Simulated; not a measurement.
# Cd2Y, r2SCAN with spin-orbit coupling: a self-consistent calculation at fixed positions

Program: an electronic-structure code (development build), plane waves with its own PAW datasets. The cell is strained, with displaced atoms. It was generated, and needn't be a real material.

## Input

Lengths are in Å, energies in eV and positions fractional. Keys for the starting density, mixing and convergence are left out.

```yaml
crystal:
  lattice:
    - [5.04672, 0.048912, 0.134367]
    - [-2.481002, 4.25662, 0.044167]
    - [0.096358, 0.092205, 3.64667]
  atoms:
    - { symbol: Cd, position: [0.339545, 0.747695, 0.503753] }
    - { symbol: Cd, position: [0.701627, 0.387619, 0.483225] }
    - { symbol: "Y", position: [0.966831, 0.919726, 0.977531] }
kpoints:
  mp_grid: { grid: [4, 4, 5], shift: [0.5, 0.0, 0.5] }
magnetization:
  noncollinear: true
  spin_orbit: true
scf:
  occupations: { method: fermi_dirac, width: 0.0339 }
hamiltonian:
  pseudopotentials: { kind: paw_fr }
  xc: r2scan
basis:
  ecutwfc: 500
```

## Result

- Free energy: -20375.5615 eV per cell, -6791.8538 eV per atom (its zero depends on the PAW datasets)
- Energy extrapolated to zero smearing: -20375.5570 eV per cell
- Valence electrons: 51
- k-points at the start of the run: 40
- Spin: spinor wavefunctions, with every site's spin moment under 0.01 μB

Electrons near each atom are the smooth valence density's integral over a sphere (radii in Å: Cd 1.40, Y 1.40). The spheres may overlap, only waves up to 11 Å⁻¹ are summed, and the values aren't ionic charges.

| Atom | Electrons |
|---|---|
| Cd 1 | 18.86 |
| Cd 2 | 18.87 |
| Y 3 | 8.80 |

Long-wave Fourier components of the smooth valence density, as the integral over the cell of the density times exp(-iG·r), in electrons:

| h k l | d, Å | Re | Im |
|---|---|---|---|
| 1 0 0 | 4.376 | -6.47 | 3.30 |
| 1 -1 0 | 4.310 | -13.1 | -8.26 |
| 0 1 0 | 4.276 | -6.32 | 9.26 |
| 0 0 1 | 3.639 | -23.9 | -0.35 |
| 1 0 1 | 2.902 | 17.1 | 0.58 |
| 0 1 1 | 2.843 | 12.6 | -0.68 |
| 1 -1 1 | 2.807 | 19.0 | 4.31 |
| 1 -1 -1 | 2.755 | 21.1 | 2.50 |
| 1 0 -1 | 2.705 | 13.4 | -1.23 |
| 0 1 -1 | 2.705 | 15.0 | -3.87 |
| 2 -1 0 | 2.520 | 26.4 | 3.38 |
| 1 1 0 | 2.500 | 22.9 | -9.49 |
| 1 -2 0 | 2.463 | 19.4 | 11.7 |
| 2 0 0 | 2.188 | -9.64 | 4.77 |

This state isn't known to be the ground state.
